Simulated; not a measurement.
# Li4Be2Si2O8, a composed functional: a self-consistent calculation at fixed positions

Program: an electronic-structure code (development build), plane waves with its own PAW datasets. The cell matches entry 9013066 of the Crystallography Open Database, at 1.040 times its volume per atom.

## Input

Lengths are in Å, energies in eV and positions fractional. Keys for the starting density, mixing and convergence are left out.

```yaml
crystal:
  lattice:
    - [4.741134, 0.0, 0.0]
    - [0.0, 5.014661, 0.0]
    - [-0.035771, 0.0, 6.209974]
  atoms:
    - { symbol: Li, position: [0.0, 0.162, 0.56] }
    - { symbol: Li, position: [0.5, 0.838, 0.06] }
    - { symbol: Li, position: [0.5, 0.325, 0.735] }
    - { symbol: Li, position: [0.0, 0.675, 0.235] }
    - { symbol: Be, position: [0.52, 0.33, 0.245] }
    - { symbol: Be, position: [0.02, 0.67, 0.745] }
    - { symbol: Si, position: [0.0, 0.17, 0.0] }
    - { symbol: Si, position: [0.5, 0.83, 0.5] }
    - { symbol: O, position: [0.355, 0.16, 0.05] }
    - { symbol: O, position: [0.855, 0.84, 0.55] }
    - { symbol: O, position: [0.42, 0.15, 0.455] }
    - { symbol: O, position: [0.92, 0.85, 0.955] }
    - { symbol: O, position: [0.42, 0.65, 0.235] }
    - { symbol: O, position: [0.92, 0.35, 0.735] }
    - { symbol: O, position: [0.845, 0.345, 0.205] }
    - { symbol: O, position: [0.345, 0.655, 0.705] }
kpoints:
  mp_grid: { grid: [4, 4, 3], shift: [0.0, 0.0, 0.0] }
magnetization:
  spin_polarized: false
scf:
  occupations: { method: fermi_dirac }
  lower_state_search: "off"
hamiltonian:
  pseudopotentials: { kind: paw }
  xc:
    exchange: { pbe: { weight: 1.0, kappa: 1.028, mu: 0.2747 } }
    correlation: pbe
total_charge: -1
basis:
  ecutwfc: 420
```

## Result

- Free energy: -6895.4872 eV per cell, -430.9679 eV per atom (its zero depends on the PAW datasets)
- Energy extrapolated to zero smearing: -6895.4589 eV per cell
- Valence electrons: 73
- k-points at the start of the run: 21
- Spin: not polarised

Electrons near each atom are the smooth valence density's integral over a sphere (radii in Å: Li 1.40, Be 1.31, Si 1.40, O 0.95). The spheres may overlap, only waves up to 11 Å⁻¹ are summed, and the values aren't ionic charges.

| Atom | Electrons |
|---|---|
| Li 1 | 5.48 |
| Li 2 | 5.48 |
| Li 3 | 3.73 |
| Li 4 | 3.73 |
| Be 5 | 4.48 |
| Be 6 | 4.48 |
| Si 7 | 5.70 |
| Si 8 | 5.70 |
| O 9 | 5.89 |
| O 10 | 5.89 |
| O 11 | 5.89 |
| O 12 | 5.89 |
| O 13 | 5.87 |
| O 14 | 5.87 |
| O 15 | 5.90 |
| O 16 | 5.90 |

Long-wave Fourier components of the smooth valence density, as its integral over the cell times exp(-iG·r), in electrons:

| h k l | d, Å | Re | Im |
|---|---|---|---|
| 0 1 0 | 5.015 | 1.13 | 0.00 |
| 0 1 1 | 3.901 | -1.22 | -1.03 |
| 0 1 -1 | 3.901 | 1.22 | -1.03 |
| 1 0 -1 | 3.779 | 3.39 | -7.91 |
| 1 0 1 | 3.758 | 2.34 | 5.77 |
| 1 1 0 | 3.445 | 0.36 | -0.48 |
| 1 -1 0 | 3.445 | -0.36 | 0.48 |
| 0 0 2 | 3.105 | -1.64 | -10.8 |
| 1 1 -1 | 3.018 | 3.75 | -4.48 |
| 1 -1 -1 | 3.018 | 3.75 | -4.48 |
| 1 1 1 | 3.007 | -3.34 | 0.08 |
| 1 -1 1 | 3.007 | -3.34 | 0.08 |
| 0 1 2 | 2.640 | 20.5 | 2.55 |
| 0 1 -2 | 2.640 | 20.5 | -2.55 |

This state isn't known to be the ground state.
